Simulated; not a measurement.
# Be8Si2, PBE: a self-consistent calculation at fixed positions

Program: an electronic-structure code (development build), plane waves with its own PAW datasets. The cell is a known structure type with other elements put in, then strained and with its atoms displaced. It was generated, and needn't be a real material.

## Input

Lengths are in Å, energies in eV and positions fractional. Keys for the starting density, mixing and convergence are left out.

```yaml
crystal:
  lattice:
    - [3.591171, 0.005006, 0.00048]
    - [0.005006, 3.610718, 0.000125]
    - [0.001005, 0.000262, 7.543534]
  atoms:
    - { symbol: Be, position: [0.956421, 0.954145, 0.994974] }
    - { symbol: Be, position: [0.578776, 0.533229, 0.996624] }
    - { symbol: Be, position: [0.037435, 0.479413, 0.458111] }
    - { symbol: Be, position: [0.521784, 0.065589, 0.512854] }
    - { symbol: Si, position: [0.020112, 0.524495, 0.148427] }
    - { symbol: Si, position: [0.516799, 0.037769, 0.846378] }
    - { symbol: Be, position: [0.007145, 0.054637, 0.322112] }
    - { symbol: Be, position: [0.543229, 0.460318, 0.282835] }
    - { symbol: Be, position: [0.50278, 0.51511, 0.690494] }
    - { symbol: Be, position: [0.012073, 0.067412, 0.68297] }
kpoints:
  mp_grid: { grid: [5, 5, 3], shift: [0.5, 0.0, 0.5] }
magnetization:
  spin_polarized: false
scf:
  occupations: { method: fermi_dirac }
  lower_state_search: "off"
hamiltonian:
  pseudopotentials: { kind: paw }
  xc: pbe
basis:
  ecutwfc: 420
```

## Result

- Free energy: -2008.3925 eV per cell, -200.8392 eV per atom (its zero depends on the PAW datasets)
- Energy extrapolated to zero smearing: -2008.3444 eV per cell
- Valence electrons: 24
- k-points at the start of the run: 38
- Spin: not polarised

Electrons near each atom are the smooth valence density's integral over a sphere (radii in Å: Be 1.31, Si 1.40). The spheres may overlap, only waves up to 11 Å⁻¹ are summed, and the values aren't ionic charges.

| Atom | Electrons |
|---|---|
| Be 1 | 2.72 |
| Be 2 | 2.77 |
| Be 3 | 2.25 |
| Be 4 | 2.14 |
| Si 5 | 4.25 |
| Si 6 | 4.15 |
| Be 7 | 2.39 |
| Be 8 | 2.44 |
| Be 9 | 2.26 |
| Be 10 | 2.23 |

Long-wave Fourier components of the smooth valence density, as its integral over the cell times exp(-iG·r), in electrons:

| h k l | d, Å | Re | Im |
|---|---|---|---|
| 0 0 1 | 7.543 | 1.58 | -0.22 |
| 0 0 2 | 3.772 | -0.25 | 0.19 |
| 0 1 0 | 3.611 | -0.26 | -1.05 |
| 1 0 0 | 3.591 | 0.10 | 0.80 |
| 0 1 1 | 3.257 | 0.02 | 3.52 |
| 0 1 -1 | 3.257 | -0.43 | -1.34 |
| 1 0 1 | 3.243 | -0.19 | -1.75 |
| 1 0 -1 | 3.242 | 0.00 | 3.12 |
| 0 1 2 | 2.608 | 0.53 | 1.56 |
| 0 1 -2 | 2.608 | -0.21 | -0.89 |
| 1 0 2 | 2.601 | 0.01 | -0.59 |
| 1 0 -2 | 2.600 | 0.36 | 1.14 |
| 1 1 0 | 2.550 | 0.11 | 0.23 |
| 1 -1 0 | 2.543 | 0.21 | -0.14 |

This state isn't known to be the ground state.
